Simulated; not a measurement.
# Zn3CrINd, PBE: a self-consistent calculation at fixed positions

Program: an electronic-structure code (development build), plane waves with its own PAW datasets. The cell is a crystal's, with a point defect. It was generated, and needn't be a real material.

## Input

Lengths are in Å, energies in eV and positions fractional. Keys for the starting density, mixing and convergence are left out.

```yaml
crystal:
  lattice:
    - [2.764733, 4.680489, 0.076459]
    - [-2.781331, 4.690073, 0.058981]
    - [0.013952, 0.062422, 4.505816]
  atoms:
    - { symbol: Zn, position: [0.497476, 0.474287, 0.501615] }
    - { symbol: Zn, position: [0.511175, 0.997583, 0.570761] }
    - { symbol: Zn, position: [0.007532, 0.431969, 0.480707] }
    - { symbol: Cr, position: [0.369665, 0.289474, 0.011013] }
    - { symbol: I, position: [0.668172, 0.667772, 0.979421] }
    - { symbol: Nd, position: [0.002979, 0.963407, 0.8952] }
kpoints:
  mp_grid: { grid: [4, 4, 4], shift: [0.0, 0.5, 0.0] }
magnetization:
  spin_polarized: false
scf:
  occupations: { method: fermi_dirac }
  lower_state_search: "off"
hamiltonian:
  pseudopotentials: { kind: paw }
  xc: pbe
basis:
  ecutwfc: 420
```

## Result

- Free energy: -28173.7526 eV per cell, -4695.6254 eV per atom (its zero depends on the PAW datasets)
- Energy extrapolated to zero smearing: -28173.4132 eV per cell
- Valence electrons: 81
- k-points at the start of the run: 32
- Spin: not polarised

Electrons near each atom are the smooth valence density's integral over a sphere (radii in Å: Zn 1.40, Cr 1.40, I 1.40, Nd 1.40). The spheres may overlap, only waves up to 11 Å⁻¹ are summed, and the values aren't ionic charges.

| Atom | Electrons |
|---|---|
| Zn 1 | 11.38 |
| Zn 2 | 11.61 |
| Zn 3 | 11.32 |
| Cr 4 | 13.24 |
| I 5 | 15.22 |
| Nd 6 | 11.61 |

Long-wave Fourier components of the smooth valence density, as its integral over the cell times exp(-iG·r), in electrons:

| h k l | d, Å | Re | Im |
|---|---|---|---|
| 0 1 0 | 4.780 | -8.93 | -3.26 |
| 1 0 0 | 4.765 | -14.9 | 2.92 |
| 1 1 0 | 4.684 | -13.1 | -0.83 |
| 0 0 1 | 4.504 | 2.97 | 10.0 |
| 1 0 1 | 3.306 | -0.18 | 1.27 |
| 1 1 1 | 3.294 | 2.34 | 2.96 |
| 0 1 1 | 3.293 | 3.33 | 14.6 |
| 0 1 -1 | 3.264 | 9.95 | -2.54 |
| 1 0 -1 | 3.241 | 3.64 | 2.73 |
| 1 1 -1 | 3.202 | 1.92 | 0.46 |
| 1 -1 0 | 2.773 | 15.5 | -2.54 |
| 1 2 0 | 2.725 | 12.7 | 8.43 |
| 2 1 0 | 2.717 | 15.8 | -5.87 |
| 0 2 0 | 2.390 | 12.0 | 6.78 |

This state isn't known to be the ground state.
